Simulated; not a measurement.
# RbAg2Sn2, RPBE: a self-consistent calculation at fixed positions

Program: an electronic-structure code (development build), plane waves with its own PAW datasets. The cell is a known structure type with other elements put in, at an estimated volume, with no exact symmetry. It was generated, and needn't be a real material.

## Input

Lengths are in Å, energies in eV and positions fractional. Keys for the starting density, mixing and convergence are left out.

```yaml
crystal:
  lattice:
    - [0.01689181, 4.98407299, -0.01862123]
    - [5.04887518, 0.01689181, -0.00082084]
    - [2.53385207, 2.52245305, -5.93471248]
  atoms:
    - { symbol: Rb, position: [0.002755, 0.992638, 0.014687] }
    - { symbol: Ag, position: [0.75223, 0.233465, 0.515195] }
    - { symbol: Ag, position: [0.260673, 0.738508, 0.509951] }
    - { symbol: Sn, position: [0.374191, 0.381783, 0.249771] }
    - { symbol: Sn, position: [0.632343, 0.627199, 0.746835] }
kpoints:
  mp_grid: { grid: [4, 4, 3], shift: [0.0, 0.0, 0.5] }
magnetization:
  spin_polarized: false
scf:
  occupations: { method: gaussian, width: 0.0467 }
hamiltonian:
  pseudopotentials: { kind: paw }
  xc: rpbe
basis:
  ecutwfc: 420
```

## Result

- Free energy: -30536.9752 eV per cell, -6107.3950 eV per atom (its zero depends on the PAW datasets)
- Energy extrapolated to zero smearing: -30536.9714 eV per cell
- Valence electrons: 75
- k-points at the start of the run: 26
- Spin: not polarised

Electrons near each atom are the smooth valence density's integral over a sphere (radii in Å: Rb 1.40, Ag 1.40, Sn 1.40). The spheres may overlap, only waves up to 11 Å⁻¹ are summed, and the values aren't ionic charges.

| Atom | Electrons |
|---|---|
| Rb 1 | 7.48 |
| Ag 2 | 17.99 |
| Ag 3 | 17.99 |
| Sn 4 | 12.17 |
| Sn 5 | 12.20 |

Long-wave Fourier components of the smooth valence density, as its integral over the cell times exp(-iG·r), in electrons:

| h k l | d, Å | Re | Im |
|---|---|---|---|
| 0 0 1 | 5.925 | -27.0 | 2.02 |
| 0 1 1 | 4.645 | -8.73 | -0.03 |
| 0 1 0 | 4.644 | -8.83 | 0.77 |
| 1 0 1 | 4.606 | -9.06 | -0.56 |
| 1 0 0 | 4.582 | -9.52 | 0.24 |
| 1 1 1 | 3.559 | -4.55 | -0.14 |
| 1 -1 0 | 3.535 | -4.39 | 3.43 |
| 0 1 2 | 3.111 | 16.1 | -0.66 |
| 0 1 -1 | 3.111 | 15.2 | 0.00 |
| 1 0 2 | 3.107 | 16.1 | -0.89 |
| 1 0 -1 | 3.084 | 17.5 | 0.00 |
| 1 1 2 | 3.058 | 29.6 | -3.48 |
| 1 1 0 | 3.043 | 29.5 | 1.34 |
| 1 -1 1 | 3.042 | 29.7 | -5.92 |

This state isn't known to be the ground state.
